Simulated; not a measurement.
# Cr2F6, PBE +U: a self-consistent calculation at fixed positions

Program: an electronic-structure code (development build), plane waves with its own PAW datasets. The cell is strained, with displaced atoms. It was generated, and needn't be a real material.

## Input

Lengths are in Å, energies in eV and positions fractional. Keys for the starting density, mixing and convergence are left out.

```yaml
crystal:
  lattice:
    - [2.466445, 4.207719, -0.029447]
    - [-2.459084, 4.203469, 0.134569]
    - [-0.14734, -2.750116, 4.287523]
  atoms:
    - { symbol: Cr, position: [0.054713, 0.99816, 0.04837] }
    - { symbol: Cr, position: [0.514754, 0.475943, 0.509661] }
    - { symbol: F, position: [0.827494, 0.634431, 0.696279] }
    - { symbol: F, position: [0.268193, 0.880253, 0.747765] }
    - { symbol: F, position: [0.655908, 0.222403, 0.76933] }
    - { symbol: F, position: [0.15921, 0.39414, 0.298759] }
    - { symbol: F, position: [0.755803, 0.138908, 0.223495] }
    - { symbol: F, position: [0.36458, 0.720668, 0.221494] }
kpoints:
  mp_grid: { grid: [5, 5, 4], shift: [0.0, 0.5, 0.5] }
magnetization:
  spin_polarized: true
scf:
  occupations: { method: cold, width: 0.0527 }
hamiltonian:
  pseudopotentials: { kind: paw }
  xc: pbe
  hubbard:
    projectors: all-electron-ortho-atomic
    sites: [{ species: Cr, l: d, u: 4.25, j: 0.56 }]
    double_counting: amf
basis:
  ecutwfc: 420
```

## Result

- Free energy: -11610.9922 eV per cell, -1451.3740 eV per atom (its zero depends on the PAW datasets)
- Energy extrapolated to zero smearing: -11610.9922 eV per cell
- Valence electrons: 70
- k-points at the start of the run: 50
- Spin: collinear
- Total spin moment of the cell: about 0.0 μB

Electrons near each atom are the smooth valence density's integral over a sphere (radii in Å: Cr 1.40, F 0.96). The spheres may overlap, only waves up to 11 Å⁻¹ are summed, and the values aren't ionic charges. The spin moments are the program's own, from other spheres that don't overlap.

| Atom | Electrons | Spin moment, μB |
|---|---|---|
| Cr 1 | 15.12 | 0.61 |
| Cr 2 | 15.37 | -0.63 |
| F 3 | 6.81 | -0.05 |
| F 4 | 6.74 | 0.00 |
| F 5 | 6.80 | 0.01 |
| F 6 | 6.86 | -0.03 |
| F 7 | 6.81 | 0.02 |
| F 8 | 6.92 | 0.07 |

Long-wave Fourier components of the smooth valence density, as its integral over the cell times exp(-iG·r), in electrons:

| h k l | d, Å | Re | Im |
|---|---|---|---|
| 0 0 1 | 4.314 | -1.66 | -2.40 |
| 0 1 0 | 4.115 | -0.41 | -1.22 |
| 1 0 0 | 3.985 | -2.33 | -1.77 |
| 1 1 -1 | 3.970 | 1.31 | 0.97 |
| 1 0 -1 | 3.628 | 24.6 | 0.69 |
| 1 1 0 | 3.567 | 25.8 | -2.22 |
| 0 1 -1 | 3.437 | 26.9 | 1.00 |
| 0 1 1 | 2.664 | 15.4 | 0.46 |
| 1 1 -2 | 2.534 | 11.9 | 5.13 |
| 1 0 1 | 2.520 | 6.06 | -6.35 |
| 1 -1 0 | 2.459 | 2.82 | -2.50 |
| 2 1 -1 | 2.438 | 1.73 | -0.43 |
| 1 2 -1 | 2.432 | 3.31 | 1.02 |
| 1 0 -2 | 2.256 | -2.30 | 1.05 |

This state isn't known to be the ground state.
